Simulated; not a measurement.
# Rh2Sn, PBE: a self-consistent calculation at fixed positions

Program: an electronic-structure code (development build), plane waves with its own PAW datasets. The cell is a crystal's, with a point defect. It was generated, and needn't be a real material.

## Input

Lengths are in Å, energies in eV and positions fractional. Keys for the starting density, mixing and convergence are left out.

```yaml
crystal:
  lattice:
    - [3.289862, 0.004154, -3.286416]
    - [0.001156, 3.286107, -0.002999]
    - [3.29103, -0.001843, 3.287584]
  atoms:
    - { symbol: Rh, position: [0.967628, 0.492615, 0.50042], spin: 1, spin_axis: [-0.90417, -0.11196, 0.41224] }
    - { symbol: Rh, position: [0.498623, 0.573741, 0.024462], spin: 1, spin_axis: [0.70914, -0.54893, 0.44249] }
    - { symbol: Sn, position: [0.982822, 0.989949, 0.990811] }
kpoints:
  mp_grid: { grid: [4, 6, 4], shift: [0.5, 0.5, 0.5] }
magnetization:
  noncollinear: true
  spin_orbit: false
scf:
  occupations: { method: gaussian, width: 0.1793 }
hamiltonian:
  pseudopotentials: { kind: paw }
  xc: pbe
basis:
  ecutwfc: 420
```

## Result

- Free energy: -18828.5106 eV per cell, -6276.1702 eV per atom (its zero depends on the PAW datasets)
- Energy extrapolated to zero smearing: -18828.4671 eV per cell
- Valence electrons: 48
- k-points at the start of the run: 48
- Spin: spinor wavefunctions
- Total spin moment of the cell: about (-0.1, -0.2, 0.3) μB

Electrons near each atom are the smooth valence density's integral over a sphere (radii in Å: Rh 1.40, Sn 1.40). The spheres may overlap, only waves up to 11 Å⁻¹ are summed, and the values aren't ionic charges. The spin moments are the program's own, under a smooth weight round each atom that overlaps its neighbours', so an atom can show some of a neighbour's spin and they needn't add up to the total.

| Atom | Electrons | Spin moment (x, y, z), μB |
|---|---|---|
| Rh 1 | 15.89 | -0.04, -0.09, 0.12 |
| Rh 2 | 15.92 | -0.04, -0.09, 0.11 |
| Sn 3 | 12.27 | 0.00, 0.00, 0.00 |

Long-wave Fourier components of the smooth valence density, as the integral over the cell of the density times exp(-iG·r), in electrons:

| h k l | d, Å | Re | Im |
|---|---|---|---|
| 0 0 1 | 4.652 | 10.5 | -1.45 |
| 1 0 0 | 4.650 | 10.4 | 3.85 |
| 1 0 1 | 3.290 | -14.0 | 0.83 |
| 1 0 -1 | 3.287 | -13.8 | -3.73 |
| 0 1 0 | 3.286 | -12.9 | 5.18 |
| 1 1 0 | 2.686 | 6.46 | -5.40 |
| 0 1 -1 | 2.685 | 7.72 | 3.49 |
| 0 1 1 | 2.683 | 8.99 | 6.93 |
| 1 -1 0 | 2.681 | 6.33 | 3.17 |
| 1 1 -1 | 2.326 | 22.1 | 0.32 |
| 1 1 1 | 2.326 | 20.9 | -1.28 |
| 0 0 2 | 2.326 | 22.4 | -1.82 |
| 2 0 0 | 2.325 | 21.9 | 4.74 |
| 1 -1 1 | 2.324 | 22.2 | 4.50 |

This state isn't known to be the ground state.
